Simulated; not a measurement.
# O6V2Sm2, PBE +U: a self-consistent calculation at fixed positions

Program: an electronic-structure code (development build), plane waves with its own PAW datasets. The cell matches entry 4124860 of the Crystallography Open Database, at 1.044 times its volume per atom.

## Input

Lengths are in Å, energies in eV and positions fractional. Keys for the starting density, mixing and convergence are left out.

```yaml
crystal:
  lattice:
    - [3.94692352, 0.0, 0.0]
    - [0.0, 7.89384704, 0.0]
    - [0.0, 0.0, 3.94692352]
  atoms:
    - { symbol: O, position: [0.5, 0.25, 0.0] }
    - { symbol: O, position: [0.5, 0.75, 0.0] }
    - { symbol: O, position: [0.0, 0.25, 0.5] }
    - { symbol: O, position: [0.0, 0.75, 0.5] }
    - { symbol: O, position: [0.5, 0.0, 0.5] }
    - { symbol: O, position: [0.5, 0.5, 0.5] }
    - { symbol: V, position: [0.5, 0.25, 0.5], spin: 2.0 }
    - { symbol: V, position: [0.5, 0.75, 0.5], spin: 2.0 }
    - { symbol: Sm, position: [0.0, 0.0, 0.0], spin: 5.0 }
    - { symbol: Sm, position: [0.0, 0.5, 0.0], spin: 5.0 }
  symmetry: { detect: false, time_reversal: true }
kpoints:
  mp_grid: { grid: [5, 3, 5], shift: [0.0, 0.5, 0.0] }
magnetization:
  spin_polarized: true
scf:
  occupations: { method: fermi_dirac }
  lower_state_search: "off"
hamiltonian:
  pseudopotentials: { kind: paw }
  xc: pbe
  hubbard:
    projectors: all-electron-ortho-atomic
    sites:
      - { species: Sm, l: f, u_eff: 7.0 }
      - { species: V, l: d, u_eff: 6.92 }
basis:
  ecutwfc: 420
```

## Result

- Free energy: -25718.9511 eV per cell, -2571.8951 eV per atom (its zero depends on the PAW datasets)
- Energy extrapolated to zero smearing: -25718.9393 eV per cell
- Valence electrons: 94
- k-points at the start of the run: 38
- Spin: collinear
- Total spin moment of the cell: about 14.0 μB

Electrons near each atom are the smooth valence density's integral over a sphere (radii in Å: O 0.95, V 1.40, Sm 1.40). The spheres may overlap, only waves up to 11 Å⁻¹ are summed, and the values aren't ionic charges. The spin moments are the program's own, from other spheres that don't overlap.

| Atom | Electrons | Spin moment, μB |
|---|---|---|
| O 1 | 5.74 | -0.03 |
| O 2 | 5.74 | -0.03 |
| O 3 | 5.74 | -0.04 |
| O 4 | 5.74 | -0.04 |
| O 5 | 5.74 | -0.04 |
| O 6 | 5.73 | -0.04 |
| V 7 | 13.04 | 1.52 |
| V 8 | 13.04 | 1.52 |
| Sm 9 | 13.34 | 5.05 |
| Sm 10 | 13.34 | 5.05 |

Long-wave Fourier components of the smooth valence density, as the integral over the cell of the density times exp(-iG·r), in electrons:

| h k l | d, Å | Re | Im |
|---|---|---|---|
| 0 0 1 | 3.947 | -8.42 | 0.00 |
| 0 2 0 | 3.947 | -8.46 | 0.00 |
| 1 0 0 | 3.947 | -8.43 | 0.00 |
| 1 1 0 | 3.530 | 0.00 | 0.04 |
| 1 -1 0 | 3.530 | 0.00 | 0.04 |
| 0 2 1 | 2.791 | 22.9 | 0.00 |
| 0 2 -1 | 2.791 | 22.7 | 0.00 |
| 1 0 1 | 2.791 | 22.8 | 0.00 |
| 1 0 -1 | 2.791 | 22.8 | 0.00 |
| 1 2 0 | 2.791 | 22.8 | 0.00 |
| 1 -2 0 | 2.791 | 22.8 | 0.00 |
| 1 1 1 | 2.631 | 0.01 | -0.12 |
| 1 1 -1 | 2.631 | 0.01 | 0.07 |
| 1 -1 1 | 2.631 | 0.01 | 0.07 |

This state isn't known to be the ground state. An open f shell has many self-consistent states, and a run often ends in a higher one.
